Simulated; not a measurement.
# Au3TiLa, PBE +U: a self-consistent calculation at fixed positions

Program: an electronic-structure code (development build), plane waves with its own PAW datasets. The cell is a known structure type with other elements put in, at an estimated volume. It was generated, and needn't be a real material.

## Input

Lengths are in Å, energies in eV and positions fractional. Keys for the starting density, mixing and convergence are left out.

```yaml
crystal:
  lattice:
    - [4.514981, 0.0, 0.0]
    - [0.0, 4.514981, 0.0]
    - [0.0, 0.0, 4.514981]
  atoms:
    - { symbol: Au, position: [0.5, 0.5, 0.0] }
    - { symbol: Au, position: [0.0, 0.5, 0.5] }
    - { symbol: Au, position: [0.5, 0.0, 0.5] }
    - { symbol: Ti, position: [0.5, 0.5, 0.5] }
    - { symbol: La, position: [0.0, 0.0, 0.0] }
kpoints:
  mp_grid: { grid: [4, 4, 4], shift: [0.0, 0.0, 0.0] }
magnetization:
  spin_polarized: false
scf:
  occupations: { method: fermi_dirac, width: 0.0343 }
  lower_state_search: "off"
hamiltonian:
  pseudopotentials: { kind: paw }
  xc: pbe
  hubbard:
    projectors: all-electron-ortho-atomic
    sites: [{ species: Ti, l: d, u_eff: 3.56 }]
basis:
  ecutwfc: 420
```

## Result

- Free energy: -48191.0910 eV per cell, -9638.2182 eV per atom (its zero depends on the PAW datasets)
- Energy extrapolated to zero smearing: -48191.0821 eV per cell
- Valence electrons: 80
- k-points at the start of the run: 10
- Spin: not polarised

Electrons near each atom are the smooth valence density's integral over a sphere (radii in Å: Au 1.40, Ti 1.40, La 1.40). The spheres may overlap, only waves up to 11 Å⁻¹ are summed, and the values aren't ionic charges.

| Atom | Electrons |
|---|---|
| Au 1 | 18.31 |
| Au 2 | 18.31 |
| Au 3 | 18.31 |
| Ti 4 | 12.75 |
| La 5 | 8.25 |

Eigenvalues of the Hubbard occupation matrices (for one spin):

- Ti 4 3d: 0.26 0.26 0.26 0.46 0.46

Long-wave Fourier components of the smooth valence density, as its integral over the cell times exp(-iG·r), in electrons:

| h k l | d, Å | Re | Im |
|---|---|---|---|
| 0 0 1 | 4.515 | -17.8 | 0.00 |
| 0 1 0 | 4.515 | -17.8 | 0.00 |
| 1 0 0 | 4.515 | -17.8 | 0.00 |
| 0 1 1 | 3.193 | -0.25 | 0.00 |
| 0 1 -1 | 3.193 | -0.25 | 0.00 |
| 1 0 1 | 3.193 | -0.25 | 0.00 |
| 1 0 -1 | 3.193 | -0.25 | 0.00 |
| 1 1 0 | 3.193 | -0.25 | 0.00 |
| 1 -1 0 | 3.193 | -0.25 | 0.00 |
| 1 1 1 | 2.607 | 27.0 | 0.00 |
| 1 1 -1 | 2.607 | 27.0 | 0.00 |
| 1 -1 1 | 2.607 | 27.0 | 0.00 |
| 1 -1 -1 | 2.607 | 27.0 | 0.00 |
| 0 0 2 | 2.257 | 33.2 | 0.00 |

This state isn't known to be the ground state.
